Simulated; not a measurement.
# Si2Ca4Ir4, r2SCAN: a self-consistent calculation at fixed positions

Program: an electronic-structure code (development build), plane waves with its own PAW datasets. The cell is strained, with displaced atoms. It was generated, and needn't be a real material.

## Input

Lengths are in Å, energies in eV and positions fractional. Keys for the starting density, mixing and convergence are left out.

```yaml
crystal:
  lattice:
    - [4.681852, 2.907385, -0.010316]
    - [4.679724, -2.903858, 0.004326]
    - [1.259454, 0.018536, -6.85126]
  atoms:
    - { symbol: Si, position: [0.594603, 0.435799, 0.771631] }
    - { symbol: Si, position: [0.447867, 0.514001, 0.255706] }
    - { symbol: Ca, position: [0.730617, 0.969343, 0.126592] }
    - { symbol: Ca, position: [0.013711, 0.288078, 0.341238] }
    - { symbol: Ca, position: [0.293115, 0.995437, 0.872466] }
    - { symbol: Ca, position: [0.943488, 0.721874, 0.641984] }
    - { symbol: Ir, position: [0.797173, 0.480617, 0.971143] }
    - { symbol: Ir, position: [0.482057, 0.253896, 0.517714] }
    - { symbol: Ir, position: [0.205516, 0.532734, 0.996996] }
    - { symbol: Ir, position: [0.467172, 0.8301, 0.512173] }
kpoints:
  mp_grid: { grid: [4, 4, 3], shift: [0.5, 0.0, 0.5] }
magnetization:
  spin_polarized: false
scf:
  occupations: { method: fermi_dirac, width: 0.0419 }
  lower_state_search: "off"
hamiltonian:
  pseudopotentials: { kind: paw }
  xc: r2scan
basis:
  ecutwfc: 500
```

## Result

- Free energy: -56364.3369 eV per cell, -5636.4337 eV per atom (its zero depends on the PAW datasets)
- Energy extrapolated to zero smearing: -56364.3308 eV per cell
- Valence electrons: 116
- k-points at the start of the run: 24
- Spin: not polarised

Electrons near each atom are the smooth valence density's integral over a sphere (radii in Å: Si 1.40, Ca 1.40, Ir 1.40). The spheres may overlap, only waves up to 11 Å⁻¹ are summed, and the values aren't ionic charges.

| Atom | Electrons |
|---|---|
| Si 1 | 4.56 |
| Si 2 | 4.10 |
| Ca 3 | 8.63 |
| Ca 4 | 8.64 |
| Ca 5 | 8.74 |
| Ca 6 | 8.73 |
| Ir 7 | 16.65 |
| Ir 8 | 16.49 |
| Ir 9 | 16.42 |
| Ir 10 | 16.27 |

Long-wave Fourier components of the smooth valence density, as its integral over the cell times exp(-iG·r), in electrons:

| h k l | d, Å | Re | Im |
|---|---|---|---|
| 0 0 1 | 6.850 | 2.12 | 5.44 |
| 0 1 0 | 4.915 | -13.8 | 0.50 |
| 1 0 0 | 4.914 | -12.1 | -1.65 |
| 1 1 0 | 4.603 | -14.2 | -0.01 |
| 1 0 1 | 4.199 | 26.6 | 0.12 |
| 1 1 1 | 4.189 | 4.67 | -1.81 |
| 0 1 1 | 4.181 | -28.5 | 1.63 |
| 0 1 -1 | 3.829 | -10.5 | 4.13 |
| 1 0 -1 | 3.814 | 17.4 | 5.46 |
| 1 1 -1 | 3.535 | 0.83 | 0.81 |
| 0 0 2 | 3.425 | 36.8 | 0.38 |
| 1 1 2 | 3.023 | 17.9 | 4.22 |
| 1 0 2 | 2.954 | -5.65 | -0.61 |
| 0 1 2 | 2.941 | -0.95 | -3.84 |

This state isn't known to be the ground state.
